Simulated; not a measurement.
# GePdEr, PBE: a self-consistent calculation at fixed positions

Program: an electronic-structure code (development build), plane waves with its own PAW datasets. The cell is a known structure type with other elements put in, then strained and with its atoms displaced. It was generated, and needn't be a real material.

## Input

Lengths are in Å, energies in eV and positions fractional. Keys for the starting density, mixing and convergence are left out.

```yaml
crystal:
  lattice:
    - [-0.015226, 3.068648, 3.100909]
    - [3.168616, -0.021132, 3.106815]
    - [3.156804, 3.062741, -0.00932]
  atoms:
    - { symbol: Ge, position: [0.003242, 0.996563, 0.014047] }
    - { symbol: Pd, position: [0.289157, 0.242541, 0.230739] }
    - { symbol: Er, position: [0.484825, 0.510578, 0.518254] }
kpoints:
  mp_grid: { grid: [5, 5, 5], shift: [0.0, 0.0, 0.0] }
magnetization:
  spin_polarized: false
scf:
  occupations: { method: fermi_dirac }
  lower_state_search: "off"
hamiltonian:
  pseudopotentials: { kind: paw }
  xc: pbe
basis:
  ecutwfc: 420
```

## Result

- Free energy: -23355.5246 eV per cell, -7785.1749 eV per atom (its zero depends on the PAW datasets)
- Energy extrapolated to zero smearing: -23355.2388 eV per cell
- Valence electrons: 54
- k-points at the start of the run: 63
- Spin: not polarised

Electrons near each atom are the smooth valence density's integral over a sphere (radii in Å: Ge 1.40, Pd 1.40, Er 1.40). The spheres may overlap, only waves up to 11 Å⁻¹ are summed, and the values aren't ionic charges.

| Atom | Electrons |
|---|---|
| Ge 1 | 13.00 |
| Pd 2 | 17.55 |
| Er 3 | 20.25 |

Long-wave Fourier components of the smooth valence density, as its integral over the cell times exp(-iG·r), in electrons:

| h k l | d, Å | Re | Im |
|---|---|---|---|
| 0 1 0 | 3.615 | -4.87 | -11.9 |
| 1 0 0 | 3.606 | -8.71 | -14.6 |
| 0 0 1 | 3.597 | -3.83 | -12.2 |
| 1 1 1 | 3.582 | -4.46 | 13.6 |
| 0 1 1 | 3.170 | 12.8 | -5.41 |
| 1 1 0 | 3.108 | 13.0 | 2.81 |
| 1 0 1 | 3.076 | 12.7 | 0.13 |
| 1 0 -1 | 2.221 | 27.0 | -0.14 |
| 1 2 1 | 2.218 | 27.7 | -2.52 |
| 1 -1 0 | 2.217 | 27.3 | -0.95 |
| 1 1 2 | 2.198 | 27.2 | -3.26 |
| 0 1 -1 | 2.192 | 27.4 | 0.78 |
| 2 1 1 | 2.181 | 26.9 | -3.38 |
| 0 2 1 | 1.908 | -3.90 | 8.69 |

This state isn't known to be the ground state.
